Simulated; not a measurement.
# Ba2YCu4O8, r2SCAN: a self-consistent calculation at fixed positions

Program: an electronic-structure code (development build), plane waves with its own PAW datasets. The cell matches entry 1559344 of the Crystallography Open Database, at 0.996 times its volume per atom.

## Input

Lengths are in Å, energies in eV and positions fractional. Keys for the starting density, mixing and convergence are left out.

```yaml
crystal:
  lattice:
    - [-3.82831345, 0.0, 0.0]
    - [0.0, -1.93113151, 13.5548657]
    - [0.0, 1.93113151, 13.5548657]
  atoms:
    - { symbol: Ba, position: [0.5, 0.6367, 0.6367], spin: 0.0 }
    - { symbol: Ba, position: [0.5, 0.3633, 0.3633], spin: 0.0 }
    - { symbol: "Y", position: [0.5, 0.5, 0.5], spin: 0.0 }
    - { symbol: Cu, position: [0.0, 0.2123, 0.2123], spin: 1.0 }
    - { symbol: Cu, position: [0.0, 0.7877, 0.7877], spin: -1.0 }
    - { symbol: Cu, position: [0.0, 0.0613, 0.0613], spin: 1.0 }
    - { symbol: Cu, position: [0.0, 0.9387, 0.9387], spin: -1.0 }
    - { symbol: O, position: [0.0, 0.1447, 0.1447], spin: 0.0 }
    - { symbol: O, position: [0.0, 0.8553, 0.8553], spin: 0.0 }
    - { symbol: O, position: [0.5, 0.0526, 0.0526], spin: 0.0 }
    - { symbol: O, position: [0.5, 0.9474, 0.9474], spin: 0.0 }
    - { symbol: O, position: [0.0, 0.5537, 0.5537], spin: 0.0 }
    - { symbol: O, position: [0.0, 0.4463, 0.4463], spin: 0.0 }
    - { symbol: O, position: [0.0, 0.7194, 0.7194], spin: 0.0 }
    - { symbol: O, position: [0.0, 0.2806, 0.2806], spin: 0.0 }
kpoints:
  mp_grid: { grid: [5, 5, 5], shift: [0.5, 0.5, 0.5] }
magnetization:
  spin_polarized: true
scf:
  occupations: { method: fermi_dirac }
hamiltonian:
  pseudopotentials: { kind: paw }
  xc: r2scan
basis:
  ecutwfc: 500
```

## Result

- Free energy: -46869.8945 eV per cell, -3124.6596 eV per atom (its zero depends on the PAW datasets)
- Energy extrapolated to zero smearing: -46869.8367 eV per cell
- Valence electrons: 155
- k-points at the start of the run: 27
- Spin: collinear, with every site's spin moment under 0.01 μB

Electrons near each atom are the smooth valence density's integral over a sphere (radii in Å: Ba 1.40, Y 1.40, Cu 1.40, O 0.95). The spheres may overlap, only waves up to 11 Å⁻¹ are summed, and the values aren't ionic charges.

| Atom | Electrons |
|---|---|
| Ba 1 | 7.36 |
| Ba 2 | 7.36 |
| Y 3 | 8.92 |
| Cu 4 | 19.43 |
| Cu 5 | 19.43 |
| Cu 6 | 19.19 |
| Cu 7 | 19.19 |
| O 8 | 5.70 |
| O 9 | 5.70 |
| O 10 | 5.73 |
| O 11 | 5.73 |
| O 12 | 5.72 |
| O 13 | 5.72 |
| O 14 | 5.69 |
| O 15 | 5.69 |

Long-wave Fourier components of the smooth valence density, as its integral over the cell times exp(-iG·r), in electrons:

| h k l | d, Å | Re | Im |
|---|---|---|---|
| 0 1 1 | 13.555 | 6.04 | 0.00 |
| 0 2 2 | 6.777 | 19.4 | 0.00 |
| 0 3 3 | 4.518 | -20.7 | 0.00 |
| 1 0 0 | 3.828 | 67.1 | 0.00 |
| 0 0 1 | 3.824 | 28.0 | 0.00 |
| 0 1 0 | 3.824 | 28.0 | 0.00 |
| 1 1 1 | 3.684 | -22.2 | 0.00 |
| 1 -1 -1 | 3.684 | -22.2 | 0.00 |
| 0 1 2 | 3.551 | -9.83 | 0.00 |
| 0 2 1 | 3.551 | -9.83 | 0.00 |
| 0 4 4 | 3.389 | -38.5 | 0.00 |
| 1 2 2 | 3.333 | 18.5 | 0.00 |
| 1 -2 -2 | 3.333 | 18.5 | 0.00 |
| 0 2 3 | 3.146 | 5.68 | 0.00 |

This state isn't known to be the ground state.
